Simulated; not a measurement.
# CaPb3, r2SCAN: a self-consistent calculation at fixed positions

Program: an electronic-structure code (development build), plane waves with its own PAW datasets. The cell matches entry 5910096 of the Crystallography Open Database, at 1.001 times its volume per atom.

## Input

Lengths are in Å, energies in eV and positions fractional. Keys for the starting density, mixing and convergence are left out.

```yaml
crystal:
  lattice:
    - [4.892521, 0.0, 0.0]
    - [0.0, 4.892521, 0.0]
    - [0.0, 0.0, 4.892521]
  atoms:
    - { symbol: Ca, position: [0.0, 0.0, 0.0] }
    - { symbol: Pb, position: [0.0, 0.5, 0.5] }
    - { symbol: Pb, position: [0.5, 0.0, 0.5] }
    - { symbol: Pb, position: [0.5, 0.5, 0.0] }
kpoints:
  mp_grid: { grid: [4, 4, 4], shift: [0.0, 0.0, 0.0] }
magnetization:
  spin_polarized: false
scf:
  occupations: { method: fermi_dirac }
  lower_state_search: "off"
hamiltonian:
  pseudopotentials: { kind: paw }
  xc: r2scan
basis:
  ecutwfc: 500
```

## Result

- Free energy: -37585.7282 eV per cell, -9396.4321 eV per atom (its zero depends on the PAW datasets)
- Energy extrapolated to zero smearing: -37585.6870 eV per cell
- Valence electrons: 52
- k-points at the start of the run: 10
- Spin: not polarised

Electrons near each atom are the smooth valence density's integral over a sphere (radii in Å: Ca 1.40, Pb 1.40). The spheres may overlap, only waves up to 11 Å⁻¹ are summed, and the values aren't ionic charges.

| Atom | Electrons |
|---|---|
| Ca 1 | 8.39 |
| Pb 2 | 12.03 |
| Pb 3 | 12.03 |
| Pb 4 | 12.03 |

Long-wave Fourier components of the smooth valence density, as its integral over the cell times exp(-iG·r), in electrons:

| h k l | d, Å | Re | Im |
|---|---|---|---|
| 0 0 1 | 4.893 | -3.18 | 0.00 |
| 0 1 0 | 4.893 | -3.18 | 0.00 |
| 1 0 0 | 4.893 | -3.18 | 0.00 |
| 0 1 1 | 3.459 | -2.44 | 0.00 |
| 0 1 -1 | 3.459 | -2.44 | 0.00 |
| 1 0 1 | 3.459 | -2.44 | 0.00 |
| 1 0 -1 | 3.459 | -2.44 | 0.00 |
| 1 1 0 | 3.459 | -2.44 | 0.00 |
| 1 -1 0 | 3.459 | -2.44 | 0.00 |
| 1 1 1 | 2.825 | 26.2 | 0.00 |
| 1 1 -1 | 2.825 | 26.2 | 0.00 |
| 1 -1 1 | 2.825 | 26.2 | 0.00 |
| 1 -1 -1 | 2.825 | 26.2 | 0.00 |
| 0 0 2 | 2.446 | 22.1 | 0.00 |

This state isn't known to be the ground state.
